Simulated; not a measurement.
# Nb2S2, a composed functional: a self-consistent calculation at fixed positions

Program: an electronic-structure code (development build), plane waves with its own PAW datasets. The cell is disordered. It was generated, and needn't be a real material.

## Input

Lengths are in Å, energies in eV and positions fractional. Keys for the starting density, mixing and convergence are left out.

```yaml
crystal:
  lattice:
    - [4.300105, 0.77498, -1.272512]
    - [-0.350677, 3.605344, 0.053047]
    - [0.078012, 0.148794, 3.989798]
  atoms:
    - { symbol: Nb, position: [0.950129, 0.381272, 0.893115] }
    - { symbol: Nb, position: [0.193575, 0.840992, 0.455916] }
    - { symbol: S, position: [0.60928, 0.910059, 0.982776] }
    - { symbol: S, position: [0.498113, 0.408492, 0.186363] }
kpoints:
  mp_grid: { grid: [4, 5, 5], shift: [0.0, 0.5, 0.0] }
magnetization:
  spin_polarized: false
scf:
  occupations: { method: methfessel_paxton, width: 0.0738 }
  lower_state_search: "off"
hamiltonian:
  pseudopotentials: { kind: paw }
  xc: { exchange: { b88: 0.43, pbe: 0.57 }, correlation: pbe }
basis:
  ecutwfc: 420
```

## Result

- Free energy: -10922.0228 eV per cell, -2730.5057 eV per atom (its zero depends on the PAW datasets)
- Energy extrapolated to zero smearing: -10922.0224 eV per cell
- Valence electrons: 38
- k-points at the start of the run: 51
- Spin: not polarised

Electrons near each atom are the smooth valence density's integral over a sphere (radii in Å: Nb 1.40, S 1.32). The spheres may overlap, only waves up to 11 Å⁻¹ are summed, and the values aren't ionic charges.

| Atom | Electrons |
|---|---|
| Nb 1 | 11.61 |
| Nb 2 | 11.45 |
| S 3 | 6.04 |
| S 4 | 5.95 |

Long-wave Fourier components of the smooth valence density, as the integral over the cell of the density times exp(-iG·r), in electrons:

| h k l | d, Å | Re | Im |
|---|---|---|---|
| 1 0 0 | 4.383 | 5.12 | -3.43 |
| 0 0 1 | 3.852 | 3.46 | 0.09 |
| 0 1 0 | 3.604 | -1.58 | 1.28 |
| 1 0 -1 | 3.357 | 3.30 | 4.29 |
| 1 1 0 | 2.915 | 2.76 | -5.47 |
| 0 1 1 | 2.730 | -2.84 | -9.16 |
| 1 -1 0 | 2.669 | -7.86 | -1.31 |
| 1 0 1 | 2.581 | -2.56 | 12.0 |
| 0 1 -1 | 2.543 | -7.57 | -5.13 |
| 1 1 -1 | 2.465 | -11.4 | 2.61 |
| 1 -1 -1 | 2.448 | 2.81 | 10.4 |
| 1 1 1 | 2.206 | -3.97 | -5.34 |
| 2 0 0 | 2.192 | 1.62 | -1.50 |
| 2 0 -1 | 2.161 | 8.71 | 1.54 |

This state isn't known to be the ground state.
